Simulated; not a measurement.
# O7P2Fe2, revPBE: a self-consistent calculation at fixed positions

Program: an electronic-structure code (development build), plane waves with its own PAW datasets. The cell is a known structure type with other elements put in, at an estimated volume. It was generated, and needn't be a real material.

## Input

Lengths are in Å, energies in eV and positions fractional. Keys for the starting density, mixing and convergence are left out.

```yaml
crystal:
  lattice:
    - [3.19760429, 4.13153401, 0.0]
    - [3.19760429, -4.13153401, 0.0]
    - [1.10936046, 0.0, -4.48944833]
  atoms:
    - { symbol: O, position: [0.395, 0.065, 0.292] }
    - { symbol: O, position: [0.935, 0.605, 0.708] }
    - { symbol: O, position: [0.605, 0.935, 0.708] }
    - { symbol: O, position: [0.065, 0.395, 0.292] }
    - { symbol: P, position: [0.23, 0.23, 0.108] }
    - { symbol: P, position: [0.77, 0.77, 0.892] }
    - { symbol: O, position: [0.406, 0.406, 0.761] }
    - { symbol: O, position: [0.594, 0.594, 0.239] }
    - { symbol: O, position: [0.0, 0.0, 0.0] }
    - { symbol: Fe, position: [0.303, 0.697, 0.5] }
    - { symbol: Fe, position: [0.697, 0.303, 0.5] }
kpoints:
  mp_grid: { grid: [4, 4, 4], shift: [0.0, 0.0, 0.0] }
magnetization:
  spin_polarized: false
scf:
  occupations: { method: fermi_dirac, width: 0.1215 }
  lower_state_search: "off"
hamiltonian:
  pseudopotentials: { kind: paw }
  xc: revpbe
basis:
  ecutwfc: 420
```

## Result

- Free energy: -14461.5300 eV per cell, -1314.6845 eV per atom (its zero depends on the PAW datasets)
- Energy extrapolated to zero smearing: -14461.3653 eV per cell
- Valence electrons: 84
- k-points at the start of the run: 24
- Spin: not polarised

Electrons near each atom are the smooth valence density's integral over a sphere (radii in Å: O 0.95, P 1.39, Fe 1.40). The spheres may overlap, only waves up to 11 Å⁻¹ are summed, and the values aren't ionic charges.

| Atom | Electrons |
|---|---|
| O 1 | 5.83 |
| O 2 | 5.83 |
| O 3 | 5.83 |
| O 4 | 5.83 |
| P 5 | 7.66 |
| P 6 | 7.66 |
| O 7 | 5.75 |
| O 8 | 5.75 |
| O 9 | 5.92 |
| Fe 10 | 16.02 |
| Fe 11 | 16.02 |

Long-wave Fourier components of the smooth valence density, as the integral over the cell of the density times exp(-iG·r), in electrons:

| h k l | d, Å | Re | Im |
|---|---|---|---|
| 0 1 0 | 4.964 | -10.5 | 0.00 |
| 1 0 0 | 4.964 | -10.5 | 0.00 |
| 0 0 1 | 4.489 | -22.0 | 0.00 |
| 1 -1 0 | 4.131 | -10.0 | 0.00 |
| 0 1 1 | 3.701 | 5.78 | 0.00 |
| 1 0 1 | 3.701 | 5.78 | 0.00 |
| 1 1 0 | 3.104 | 10.4 | 0.00 |
| 0 1 -1 | 3.051 | 17.1 | 0.00 |
| 1 0 -1 | 3.051 | 17.1 | 0.00 |
| 1 -1 1 | 3.040 | 27.6 | 0.00 |
| 1 -1 -1 | 3.040 | 27.6 | 0.00 |
| 1 1 1 | 2.899 | -28.0 | 0.00 |
| 1 -2 0 | 2.518 | 12.9 | 0.00 |
| 2 -1 0 | 2.518 | 12.9 | 0.00 |

This state isn't known to be the ground state. Spin polarisation was switched off, and a magnetic state may lie much lower.
